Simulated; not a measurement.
# PbGeS3SeLi2, LC-ωPBE: a self-consistent calculation at fixed positions

Program: an electronic-structure code (development build), plane waves with its own PAW datasets. The cell is a crystal's, with a point defect. It was generated, and needn't be a real material.

## Input

Lengths are in Å, energies in eV and positions fractional. Keys for the starting density, mixing and convergence are left out.

```yaml
crystal:
  lattice:
    - [-3.297179, 3.302871, 3.912883]
    - [3.291953, -3.309953, 3.914443]
    - [3.279759, 3.292533, -3.918835]
  atoms:
    - { symbol: Pb, position: [0.002974, 0.005194, 0.01702] }
    - { symbol: Ge, position: [0.502929, 0.498078, 0.990964] }
    - { symbol: S, position: [0.45446, 0.462803, 0.588855] }
    - { symbol: S, position: [0.524047, 0.12932, 0.993064] }
    - { symbol: S, position: [0.858023, 0.848886, 0.374457] }
    - { symbol: Se, position: [0.145492, 0.537789, 0.011433] }
    - { symbol: Li, position: [0.736367, 0.245213, 0.498974] }
    - { symbol: Li, position: [0.258667, 0.751628, 0.505249] }
kpoints:
  mp_grid: { grid: [2, 2, 2], shift: [0, 0, 0] }
magnetization:
  spin_polarized: false
scf:
  occupations: { method: gaussian, width: 0.0105 }
hamiltonian:
  pseudopotentials: { kind: paw }
  xc: lc_wpbe
basis:
  ecutwfc: 420
```

## Result

The hybrid ran on the mesh above. Its free energy and density were then corrected to a 4×4×4 mesh, by adding the change that a PBE run showed between the two meshes.

- Free energy: -24787.9939 eV per cell, -3098.4992 eV per atom (its zero depends on the PAW datasets)
- Valence electrons: 68
- k-points at the start of the run: 8
- Spin: not polarised

Electrons near each atom are the smooth valence density's integral over a sphere (radii in Å: Pb 1.40, Ge 1.40, S 1.32, Se 1.40, Li 1.40). The spheres may overlap, only waves up to 11 Å⁻¹ are summed, and the values aren't ionic charges.

| Atom | Electrons |
|---|---|
| Pb 1 | 11.70 |
| Ge 2 | 13.35 |
| S 3 | 5.41 |
| S 4 | 5.38 |
| S 5 | 5.43 |
| Se 6 | 15.21 |
| Li 7 | 2.76 |
| Li 8 | 2.94 |

Long-wave Fourier components of the smooth valence density, as its integral over the cell times exp(-iG·r), in electrons:

| h k l | d, Å | Re | Im |
|---|---|---|---|
| 0 1 -1 | 5.048 | -13.1 | 2.63 |
| 1 0 0 | 5.039 | 0.93 | -7.98 |
| 1 0 -1 | 5.036 | 2.27 | -4.65 |
| 0 1 0 | 5.030 | -13.1 | 2.12 |
| 1 -1 0 | 4.668 | 12.0 | 5.52 |
| 0 0 1 | 4.643 | 28.1 | -1.94 |
| 1 1 -1 | 3.914 | 4.13 | 7.41 |
| 1 -1 1 | 3.298 | 6.06 | 4.80 |
| 1 -1 -1 | 3.286 | 5.23 | 5.52 |
| 0 2 -1 | 2.999 | 27.9 | -11.6 |
| 2 0 -1 | 2.998 | 18.5 | -16.6 |
| 1 1 -2 | 2.996 | 15.8 | 15.2 |
| 1 1 0 | 2.989 | 16.3 | 15.8 |
| 1 -2 1 | 2.764 | 5.85 | -9.08 |

This state isn't known to be the ground state.
